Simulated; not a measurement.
# SbNiMn, PBE: a self-consistent calculation at fixed positions

Program: an electronic-structure code (development build), plane waves with its own PAW datasets. The cell is strained, with displaced atoms. It was generated, and needn't be a real material.

## Input

Lengths are in Å, energies in eV and positions fractional. Keys for the starting density, mixing and convergence are left out.

```yaml
crystal:
  lattice:
    - [-0.002663, 2.891756, 2.89488]
    - [2.896968, -0.000423, 2.892641]
    - [2.897614, 2.890164, -0.00107]
  atoms:
    - { symbol: Sb, position: [0.005438, 0.004115, 0.982571] }
    - { symbol: Ni, position: [0.497185, 0.494253, 0.523353] }
    - { symbol: Mn, position: [0.25329, 0.253182, 0.239591] }
kpoints:
  mp_grid: { grid: [5, 5, 5], shift: [0.5, 0.0, 0.5] }
magnetization:
  spin_polarized: false
scf:
  occupations: { method: fermi_dirac }
  lower_state_search: "off"
hamiltonian:
  pseudopotentials: { kind: paw }
  xc: pbe
basis:
  ecutwfc: 420
```

## Result

- Free energy: -16222.1698 eV per cell, -5407.3899 eV per atom (its zero depends on the PAW datasets)
- Energy extrapolated to zero smearing: -16222.0705 eV per cell
- Valence electrons: 48
- k-points at the start of the run: 63
- Spin: not polarised

Electrons near each atom are the smooth valence density's integral over a sphere (radii in Å: Sb 1.40, Ni 1.38, Mn 1.40). The spheres may overlap, only waves up to 11 Å⁻¹ are summed, and the values aren't ionic charges.

| Atom | Electrons |
|---|---|
| Sb 1 | 13.35 |
| Ni 2 | 17.59 |
| Mn 3 | 14.98 |

Long-wave Fourier components of the smooth valence density, as its integral over the cell times exp(-iG·r), in electrons:

| h k l | d, Å | Re | Im |
|---|---|---|---|
| 1 0 0 | 3.345 | -4.85 | -11.7 |
| 0 0 1 | 3.342 | -3.80 | -7.94 |
| 0 1 0 | 3.342 | -4.84 | -11.9 |
| 1 1 1 | 3.341 | -4.84 | 12.9 |
| 0 1 1 | 2.899 | 11.6 | -1.23 |
| 1 1 0 | 2.894 | 11.7 | 0.63 |
| 1 0 1 | 2.891 | 11.6 | -1.54 |
| 1 0 -1 | 2.049 | 24.1 | 0.23 |
| 1 -1 0 | 2.048 | 24.3 | -0.25 |
| 1 2 1 | 2.047 | 24.3 | -0.43 |
| 1 1 2 | 2.046 | 23.9 | -0.90 |
| 2 1 1 | 2.046 | 24.3 | -0.68 |
| 0 1 -1 | 2.045 | 24.0 | 0.48 |
| 1 -1 -1 | 1.748 | -3.90 | 4.57 |

This state isn't known to be the ground state.
